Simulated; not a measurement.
# Os4Hf2, PBEsol: a self-consistent calculation at fixed positions

Program: an electronic-structure code (development build), plane waves with its own PAW datasets. The cell is a known structure type with other elements put in, then strained and with its atoms displaced. It was generated, and needn't be a real material.

## Input

Lengths are in Å, energies in eV and positions fractional. Keys for the starting density, mixing and convergence are left out.

```yaml
crystal:
  lattice:
    - [0.038281, 3.677488, 3.749515]
    - [3.659909, 0.019929, 3.767867]
    - [3.635787, 3.671719, 0.04405]
  atoms:
    - { symbol: Os, position: [0.591592, 0.644601, 0.612387] }
    - { symbol: Os, position: [0.119652, 0.646967, 0.625367] }
    - { symbol: Os, position: [0.609009, 0.639814, 0.106115] }
    - { symbol: Os, position: [0.620883, 0.107984, 0.642134] }
    - { symbol: Hf, position: [0.022024, 0.995829, 0.012381] }
    - { symbol: Hf, position: [0.244082, 0.262218, 0.252985] }
kpoints:
  mp_grid: { grid: [4, 4, 4], shift: [0.5, 0.0, 0.5] }
magnetization:
  spin_polarized: false
scf:
  occupations: { method: gaussian, width: 0.2802 }
  lower_state_search: "off"
hamiltonian:
  pseudopotentials: { kind: paw }
  xc: pbesol
basis:
  ecutwfc: 420
```

## Result

- Free energy: -76201.7785 eV per cell, -12700.2964 eV per atom (its zero depends on the PAW datasets)
- Energy extrapolated to zero smearing: -76201.6905 eV per cell
- Valence electrons: 116
- k-points at the start of the run: 32
- Spin: not polarised

Electrons near each atom are the smooth valence density's integral over a sphere (radii in Å: Os 1.40, Hf 1.40). The spheres may overlap, only waves up to 11 Å⁻¹ are summed, and the values aren't ionic charges.

| Atom | Electrons |
|---|---|
| Os 1 | 15.23 |
| Os 2 | 15.27 |
| Os 3 | 15.27 |
| Os 4 | 15.25 |
| Hf 5 | 24.04 |
| Hf 6 | 23.99 |

Long-wave Fourier components of the smooth valence density, as its integral over the cell times exp(-iG·r), in electrons:

| h k l | d, Å | Re | Im |
|---|---|---|---|
| 1 1 1 | 4.284 | 3.86 | 1.03 |
| 0 1 0 | 4.253 | 6.42 | 0.34 |
| 1 0 0 | 4.225 | 2.28 | -9.64 |
| 0 0 1 | 4.216 | 4.84 | -4.41 |
| 1 1 0 | 3.736 | 0.62 | -1.56 |
| 1 0 1 | 3.665 | -0.95 | -4.36 |
| 0 1 1 | 3.628 | -2.19 | 0.96 |
| 2 1 1 | 2.625 | 30.9 | -5.62 |
| 1 2 1 | 2.625 | 30.9 | -7.76 |
| 0 1 -1 | 2.607 | 31.3 | -1.91 |
| 1 1 2 | 2.583 | 30.8 | -10.6 |
| 1 0 -1 | 2.581 | 30.8 | 1.82 |
| 1 -1 0 | 2.573 | 30.2 | 2.51 |
| 2 2 1 | 2.259 | 20.8 | -26.1 |

This state isn't known to be the ground state.
